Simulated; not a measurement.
# P2EuCo2, a composed functional: a self-consistent calculation at fixed positions

Program: an electronic-structure code (development build), plane waves with its own PAW datasets. The cell is a known structure type with other elements put in, at an estimated volume. It was generated, and needn't be a real material.

## Input

Lengths are in Å, energies in eV and positions fractional. Keys for the starting density, mixing and convergence are left out.

```yaml
crystal:
  lattice:
    - [0.0, 3.783736, 0.0]
    - [3.783736, 0.0, 0.0]
    - [1.891868, 1.891868, -5.789296]
  atoms:
    - { symbol: P, position: [0.3525, 0.3525, 0.295] }
    - { symbol: P, position: [0.6475, 0.6475, 0.705] }
    - { symbol: Eu, position: [0.0, 0.0, 0.0] }
    - { symbol: Co, position: [0.75, 0.25, 0.5] }
    - { symbol: Co, position: [0.25, 0.75, 0.5] }
kpoints:
  mp_grid: { grid: [5, 5, 3], shift: [0.5, 0.5, 0.0] }
magnetization:
  spin_polarized: false
scf:
  occupations: { method: fermi_dirac, width: 0.0118 }
  lower_state_search: standard
hamiltonian:
  pseudopotentials: { kind: paw }
  xc: { exchange: r2scan, correlation: pbesol }
basis:
  ecutwfc: 500
```

## Result

- Free energy: -20583.1871 eV per cell, -4116.6374 eV per atom (its zero depends on the PAW datasets)
- Energy extrapolated to zero smearing: -20583.1838 eV per cell
- Valence electrons: 61
- k-points at the start of the run: 38 (the crystal's symmetry wasn't imposed)
- Spin: not polarised

Electrons near each atom are the smooth valence density's integral over a sphere (radii in Å: P 1.39, Eu 1.40, Co 1.39). The spheres may overlap, only waves up to 11 Å⁻¹ are summed, and the values aren't ionic charges.

| Atom | Electrons |
|---|---|
| P 1 | 5.03 |
| P 2 | 5.03 |
| Eu 3 | 14.60 |
| Co 4 | 17.27 |
| Co 5 | 17.27 |

Long-wave Fourier components of the smooth valence density, as its integral over the cell times exp(-iG·r), in electrons:

| h k l | d, Å | Re | Im |
|---|---|---|---|
| 0 0 1 | 5.789 | -19.2 | 0.00 |
| 0 1 0 | 3.597 | 8.04 | 0.00 |
| 0 1 1 | 3.597 | 8.04 | 0.00 |
| 1 0 0 | 3.597 | 8.04 | 0.00 |
| 1 0 1 | 3.597 | 8.04 | 0.00 |
| 0 0 2 | 2.895 | 31.2 | 0.00 |
| 0 1 2 | 2.702 | 11.2 | 0.00 |
| 0 1 -1 | 2.702 | 11.2 | 0.00 |
| 1 0 2 | 2.702 | 11.2 | 0.00 |
| 1 0 -1 | 2.702 | 11.2 | 0.00 |
| 1 1 1 | 2.675 | -12.5 | 0.00 |
| 1 -1 0 | 2.675 | -12.4 | 0.00 |
| 1 1 0 | 2.429 | 29.5 | 0.00 |
| 1 1 2 | 2.429 | 29.5 | 0.00 |

This state isn't known to be the ground state.
